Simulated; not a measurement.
# GeAg2S4Ba, r2SCAN: a self-consistent calculation at fixed positions

Program: an electronic-structure code (development build), plane waves with its own PAW datasets. The cell is strained, with displaced atoms. It was generated, and needn't be a real material.

## Input

Lengths are in Å, energies in eV and positions fractional. Keys for the starting density, mixing and convergence are left out.

```yaml
crystal:
  lattice:
    - [-3.416818, 3.392934, 3.921077]
    - [3.464297, -3.456356, 4.01553]
    - [3.347923, 3.387461, -3.975093]
  atoms:
    - { symbol: Ge, position: [0.504039, 0.51281, 0.01483] }
    - { symbol: Ag, position: [0.749557, 0.239573, 0.486749] }
    - { symbol: Ag, position: [0.245954, 0.751154, 0.502583] }
    - { symbol: S, position: [0.535294, 0.523014, 0.374419] }
    - { symbol: S, position: [0.463278, 0.836413, 0.993136] }
    - { symbol: S, position: [0.162181, 0.157058, 0.626711] }
    - { symbol: S, position: [0.847718, 0.464055, 0.005617] }
    - { symbol: Ba, position: [0.017523, 0.995402, 0.0072] }
kpoints:
  mp_grid: { grid: [4, 4, 4], shift: [0.0, 0.0, 0.0] }
magnetization:
  spin_polarized: false
scf:
  occupations: { method: tetrahedron }
  lower_state_search: "off"
hamiltonian:
  pseudopotentials: { kind: paw }
  xc: r2scan
basis:
  ecutwfc: 500
```

## Result

- Free energy: -29105.8045 eV per cell, -3638.2256 eV per atom (its zero depends on the PAW datasets)
- Valence electrons: 86
- k-points at the start of the run: 36
- Spin: not polarised

Electrons near each atom are the smooth valence density's integral over a sphere (radii in Å: Ge 1.40, Ag 1.40, S 1.32, Ba 1.40). The spheres may overlap, only waves up to 11 Å⁻¹ are summed, and the values aren't ionic charges.

| Atom | Electrons |
|---|---|
| Ge 1 | 13.52 |
| Ag 2 | 18.01 |
| Ag 3 | 18.03 |
| S 4 | 5.49 |
| S 5 | 5.50 |
| S 6 | 5.45 |
| S 7 | 5.41 |
| Ba 8 | 7.33 |

Long-wave Fourier components of the smooth valence density, as the integral over the cell of the density times exp(-iG·r), in electrons:

| h k l | d, Å | Re | Im |
|---|---|---|---|
| 0 1 0 | 5.198 | -8.30 | 0.89 |
| 0 1 -1 | 5.195 | -8.66 | 0.14 |
| 1 0 -1 | 5.139 | -11.4 | -1.06 |
| 1 0 0 | 5.114 | -8.93 | -0.60 |
| 1 -1 0 | 4.854 | -11.7 | -0.03 |
| 0 0 1 | 4.757 | -11.5 | -2.37 |
| 1 1 -1 | 3.968 | -19.1 | -0.69 |
| 1 -1 -1 | 3.405 | 32.7 | 0.14 |
| 1 -1 1 | 3.389 | 32.3 | -0.25 |
| 0 2 -1 | 3.102 | 38.0 | 9.28 |
| 1 1 -2 | 3.051 | 38.2 | -8.55 |
| 2 0 -1 | 3.043 | 38.2 | 8.43 |
| 1 1 0 | 3.043 | 38.1 | -8.72 |
| 1 -2 0 | 2.879 | -6.47 | 3.82 |

This state isn't known to be the ground state.
